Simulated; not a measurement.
# Cu5S4PCl2, PBEsol: a self-consistent calculation at fixed positions

Program: an electronic-structure code (development build), plane waves with its own PAW datasets. The cell is a known structure type with other elements put in, at an estimated volume. It was generated, and needn't be a real material.

## Input

Lengths are in Å, energies in eV and positions fractional. Keys for the starting density, mixing and convergence are left out.

```yaml
crystal:
  lattice:
    - [-7.17626, 0.0, 0.0]
    - [0.0, 0.0, 6.076672]
    - [0.0, 5.387018, 3.038336]
  atoms:
    - { symbol: Cu, position: [0.5, 0.4009, 0.0] }
    - { symbol: Cu, position: [0.7793, 0.686, 0.3776] }
    - { symbol: Cu, position: [0.2207, 0.0636, 0.6224] }
    - { symbol: Cu, position: [0.2207, 0.686, 0.3776] }
    - { symbol: Cu, position: [0.7793, 0.0636, 0.6224] }
    - { symbol: S, position: [0.0, 0.4087, 0.7022] }
    - { symbol: S, position: [0.0, 0.1109, 0.2978] }
    - { symbol: P, position: [0.0, 0.4568, 0.0] }
    - { symbol: S, position: [0.2265, 0.6448, 0.0] }
    - { symbol: S, position: [0.7735, 0.6448, 0.0] }
    - { symbol: Cl, position: [0.5, 0.9399, 0.3446] }
    - { symbol: Cl, position: [0.5, 0.2845, 0.6554] }
kpoints:
  mp_grid: { grid: [3, 4, 4], shift: [0.5, 0.0, 0.0] }
magnetization:
  spin_polarized: false
scf:
  occupations: { method: fermi_dirac }
  lower_state_search: "off"
hamiltonian:
  pseudopotentials: { kind: paw }
  xc: pbesol
basis:
  ecutwfc: 420
```

## Result

- Free energy: -39346.5805 eV per cell, -3278.8817 eV per atom (its zero depends on the PAW datasets)
- Energy extrapolated to zero smearing: -39346.5801 eV per cell
- Valence electrons: 138
- k-points at the start of the run: 14
- Spin: not polarised

Electrons near each atom are the smooth valence density's integral over a sphere (radii in Å: Cu 1.40, S 1.32, P 1.39, Cl 1.28). The spheres may overlap, only waves up to 11 Å⁻¹ are summed, and the values aren't ionic charges.

| Atom | Electrons |
|---|---|
| Cu 1 | 18.20 |
| Cu 2 | 18.19 |
| Cu 3 | 18.19 |
| Cu 4 | 18.19 |
| Cu 5 | 18.19 |
| S 6 | 5.50 |
| S 7 | 5.50 |
| P 8 | 5.95 |
| S 9 | 5.55 |
| S 10 | 5.55 |
| Cl 11 | 6.18 |
| Cl 12 | 6.18 |

Long-wave Fourier components of the smooth valence density, as the integral over the cell of the density times exp(-iG·r), in electrons:

| h k l | d, Å | Re | Im |
|---|---|---|---|
| 1 0 0 | 7.176 | -1.29 | 0.00 |
| 0 0 1 | 5.387 | -28.7 | 0.00 |
| 0 1 0 | 5.293 | -0.99 | 5.71 |
| 0 1 1 | 5.293 | -0.99 | 5.71 |
| 1 0 1 | 4.308 | -17.8 | 0.00 |
| 1 0 -1 | 4.308 | -17.8 | 0.00 |
| 1 1 0 | 4.260 | 9.27 | 11.3 |
| 1 1 1 | 4.260 | 9.27 | 11.3 |
| 1 -1 0 | 4.260 | 9.27 | -11.3 |
| 1 -1 -1 | 4.260 | 9.27 | -11.3 |
| 2 0 0 | 3.588 | -31.4 | 0.00 |
| 0 1 2 | 3.092 | -60.2 | -33.2 |
| 0 1 -1 | 3.092 | -60.2 | -33.2 |
| 0 2 1 | 3.038 | 0.66 | 61.8 |

This state isn't known to be the ground state.
